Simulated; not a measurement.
# CuCd2P2O8, r2SCAN: a self-consistent calculation at fixed positions

Program: an electronic-structure code (development build), plane waves with its own PAW datasets. The cell is a slab in vacuum. It was generated, and needn't be a real material.

## Input

Lengths are in Å, energies in eV and positions fractional. Keys for the starting density, mixing and convergence are left out.

```yaml
crystal:
  lattice:
    - [5.585803, 0.0, 0.0]
    - [-2.225065, 7.996112, 0.0]
    - [0.0, 0.0, 19.71428183]
  atoms:
    - { symbol: Cu, position: [0.177868, 0.154653, 0.49292079] }
    - { symbol: Cd, position: [0.761016, 0.455082, 0.49092396] }
    - { symbol: Cd, position: [0.593416, 0.850857, 0.49438036] }
    - { symbol: P, position: [0.106066, 0.790673, 0.40702872] }
    - { symbol: P, position: [0.252889, 0.504852, 0.57565551] }
    - { symbol: O, position: [0.096211, 0.636726, 0.58711841] }
    - { symbol: O, position: [0.686436, 0.010243, 0.59297128] }
    - { symbol: O, position: [0.100376, 0.368123, 0.51844552] }
    - { symbol: O, position: [0.266616, 0.937311, 0.46345864] }
    - { symbol: O, position: [0.507451, 0.231061, 0.53870691] }
    - { symbol: O, position: [0.862913, 0.070014, 0.44138502] }
    - { symbol: O, position: [0.867517, 0.715331, 0.43772152] }
    - { symbol: O, position: [0.51527, 0.595384, 0.54540733] }
kpoints:
  mp_grid: { grid: [4, 3, 1], shift: [0.5, 0.0, 0.0] }
magnetization:
  spin_polarized: false
scf:
  occupations: { method: fermi_dirac }
hamiltonian:
  pseudopotentials: { kind: paw }
  xc: r2scan
basis:
  ecutwfc: 500
efield:
  axis: 3
  dipole_correction: true
```

## Result

- Free energy: -29220.4070 eV per cell, -2247.7236 eV per atom (its zero depends on the PAW datasets)
- Energy extrapolated to zero smearing: -29220.1947 eV per cell
- Valence electrons: 117
- k-points at the start of the run: 6
- Spin: not polarised

Electrons near each atom are the smooth valence density's integral over a sphere (radii in Å: Cu 1.40, Cd 1.40, P 1.39, O 0.95). The spheres may overlap, only waves up to 11 Å⁻¹ are summed, and the values aren't ionic charges.

| Atom | Electrons |
|---|---|
| Cu 1 | 18.51 |
| Cd 2 | 18.53 |
| Cd 3 | 18.58 |
| P 4 | 6.49 |
| P 5 | 7.16 |
| O 6 | 5.68 |
| O 7 | 5.21 |
| O 8 | 5.75 |
| O 9 | 5.69 |
| O 10 | 5.40 |
| O 11 | 5.44 |
| O 12 | 5.95 |
| O 13 | 5.83 |

Long-wave Fourier components of the smooth valence density, as the integral over the cell of the density times exp(-iG·r), in electrons:

| h k l | d, Å | Re | Im |
|---|---|---|---|
| 0 0 1 | 19.714 | -111 | 1.46 |
| 0 0 2 | 9.857 | 95.0 | -1.74 |
| 0 1 0 | 7.996 | 3.96 | 1.59 |
| 0 1 1 | 7.410 | -1.38 | -5.25 |
| 0 1 -1 | 7.410 | -5.86 | 5.26 |
| 0 0 3 | 6.571 | -74.0 | 0.09 |
| 0 1 2 | 6.210 | -1.14 | 5.58 |
| 0 1 -2 | 6.210 | 6.62 | -13.8 |
| 1 0 0 | 5.381 | -0.45 | 8.34 |
| 1 0 1 | 5.191 | 3.12 | -13.2 |
| 1 0 -1 | 5.191 | -0.41 | -3.03 |
| 1 -1 0 | 5.149 | 6.13 | 1.02 |
| 0 1 3 | 5.077 | 3.02 | -3.71 |
| 0 1 -3 | 5.077 | -6.40 | 21.6 |

This state isn't known to be the ground state.
